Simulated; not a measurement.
# YbOs2Si2, a composed functional: a self-consistent calculation at fixed positions

Program: an electronic-structure code (development build), plane waves with its own PAW datasets. The cell is disordered. It was generated, and needn't be a real material.

## Input

Lengths are in Å, energies in eV and positions fractional. Keys for the starting density, mixing and convergence are left out.

```yaml
crystal:
  lattice:
    - [5.556889, -0.281586, -0.067519]
    - [0.349967, 3.283054, 0.243253]
    - [0.856975, 0.484418, 4.568434]
  atoms:
    - { symbol: Yb, position: [0.549122, 0.480417, 0.450272] }
    - { symbol: Os, position: [0.024066, 0.592333, 0.142998] }
    - { symbol: Os, position: [0.752674, 0.167973, 0.945386] }
    - { symbol: Si, position: [0.203995, 0.017705, 0.389028] }
    - { symbol: Si, position: [0.403106, 0.835584, 0.909204] }
kpoints:
  mp_grid: { grid: [4, 6, 4], shift: [0.5, 0.0, 0.0] }
magnetization:
  spin_polarized: false
scf:
  occupations: { method: fermi_dirac }
  lower_state_search: standard
hamiltonian:
  pseudopotentials: { kind: paw }
  xc: { exchange: r2scan, correlation: pbe }
basis:
  ecutwfc: 500
```

## Result

- Free energy: -37869.9940 eV per cell, -7573.9988 eV per atom (its zero depends on the PAW datasets)
- Energy extrapolated to zero smearing: -37869.9342 eV per cell
- Valence electrons: 64
- k-points at the start of the run: 48
- Spin: not polarised

Electrons near each atom are the smooth valence density's integral over a sphere (radii in Å: Yb 1.40, Os 1.40, Si 1.40). The spheres may overlap, only waves up to 11 Å⁻¹ are summed, and the values aren't ionic charges.

| Atom | Electrons |
|---|---|
| Yb 1 | 22.55 |
| Os 2 | 15.33 |
| Os 3 | 15.08 |
| Si 4 | 3.89 |
| Si 5 | 3.92 |

Long-wave Fourier components of the smooth valence density, as its integral over the cell times exp(-iG·r), in electrons:

| h k l | d, Å | Re | Im |
|---|---|---|---|
| 1 0 0 | 5.486 | -8.09 | 13.5 |
| 0 0 1 | 4.526 | 0.55 | -11.9 |
| 1 0 1 | 3.800 | 18.3 | 0.29 |
| 1 0 -1 | 3.248 | 23.9 | 7.09 |
| 0 1 0 | 3.247 | -18.5 | -4.28 |
| 0 1 1 | 2.910 | 19.7 | 10.3 |
| 1 1 0 | 2.823 | 16.9 | 5.32 |
| 1 -1 0 | 2.766 | -1.24 | -6.15 |
| 2 0 0 | 2.743 | 12.0 | -11.0 |
| 1 1 1 | 2.712 | -9.42 | 12.2 |
| 2 0 1 | 2.530 | -18.4 | -3.94 |
| 1 -1 -1 | 2.449 | -17.0 | 9.07 |
| 0 1 -1 | 2.431 | 8.62 | -11.2 |
| 1 -1 1 | 2.281 | -25.8 | 5.72 |

This state isn't known to be the ground state.
